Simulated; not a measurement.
# SbN4, r2SCAN: a self-consistent calculation at fixed positions

Program: an electronic-structure code (development build), plane waves with its own PAW datasets. The system is an isolated atom, molecule or cluster in a periodic box.

## Input

Lengths are in Å, energies in eV and positions fractional. Keys for the starting density, mixing and convergence are left out.

```yaml
crystal:
  lattice:
    - [13.75439, 0.0, 0.0]
    - [0.0, 13.575462, 0.0]
    - [0.0, 0.0, 13.803259]
  atoms:
    - { symbol: Sb, position: [0.503275994, 0.498487214, 0.499617856] }
    - { symbol: "N", position: [0.476123476, 0.414759688, 0.407914842] }
    - { symbol: "N", position: [0.569342014, 0.433159235, 0.592085158] }
    - { symbol: "N", position: [0.409364143, 0.552094107, 0.546170069] }
    - { symbol: "N", position: [0.590635857, 0.585240312, 0.451173358] }
kpoints:
  mp_grid: { grid: [1, 1, 1], shift: [0.0, 0.0, 0.0] }
magnetization:
  spin_polarized: true
scf:
  occupations: { method: gaussian, width: 0.0243 }
hamiltonian:
  pseudopotentials: { kind: paw }
  xc: r2scan
basis:
  ecutwfc: 500
```

## Result

- Free energy: -8016.7618 eV per cell, -1603.3524 eV per atom (its zero depends on the PAW datasets)
- Energy extrapolated to zero smearing: -8016.7618 eV per cell
- Valence electrons: 35
- k-points at the start of the run: 1
- Spin: collinear
- Total spin moment of the cell: about 7.0 μB

Electrons near each atom are the smooth valence density's integral over a sphere (radii in Å: Sb 1.40, N 1.02). The spheres may overlap, only waves up to 11 Å⁻¹ are summed, and the values aren't ionic charges. The spin moments are the program's own, from other spheres that don't overlap.

| Atom | Electrons | Spin moment, μB |
|---|---|---|
| Sb 1 | 15.58 | 0.07 |
| N 2 | 4.68 | 1.19 |
| N 3 | 4.58 | 1.33 |
| N 4 | 4.94 | 0.94 |
| N 5 | 4.56 | 1.34 |

Long-wave Fourier components of the smooth valence density, as its integral over the cell times exp(-iG·r), in electrons:

| h k l | d, Å | Re | Im |
|---|---|---|---|
| 0 0 1 | 13.803 | -32.0 | -0.10 |
| 1 0 0 | 13.754 | -32.0 | 1.59 |
| 0 1 0 | 13.575 | -32.0 | -0.55 |
| 1 0 1 | 9.743 | 29.3 | -1.01 |
| 1 0 -1 | 9.743 | 29.2 | -1.64 |
| 0 1 1 | 9.679 | 29.3 | -0.23 |
| 0 1 -1 | 9.679 | 29.3 | 0.16 |
| 1 1 0 | 9.662 | 29.3 | -0.25 |
| 1 -1 0 | 9.662 | 29.3 | -2.24 |
| 1 1 1 | 7.915 | -26.8 | 1.91 |
| 1 1 -1 | 7.915 | -26.9 | -0.71 |
| 1 -1 1 | 7.915 | -27.1 | 0.06 |
| 1 -1 -1 | 7.915 | -26.8 | 2.80 |
| 0 0 2 | 6.902 | 24.3 | 0.17 |

This state isn't known to be the ground state.
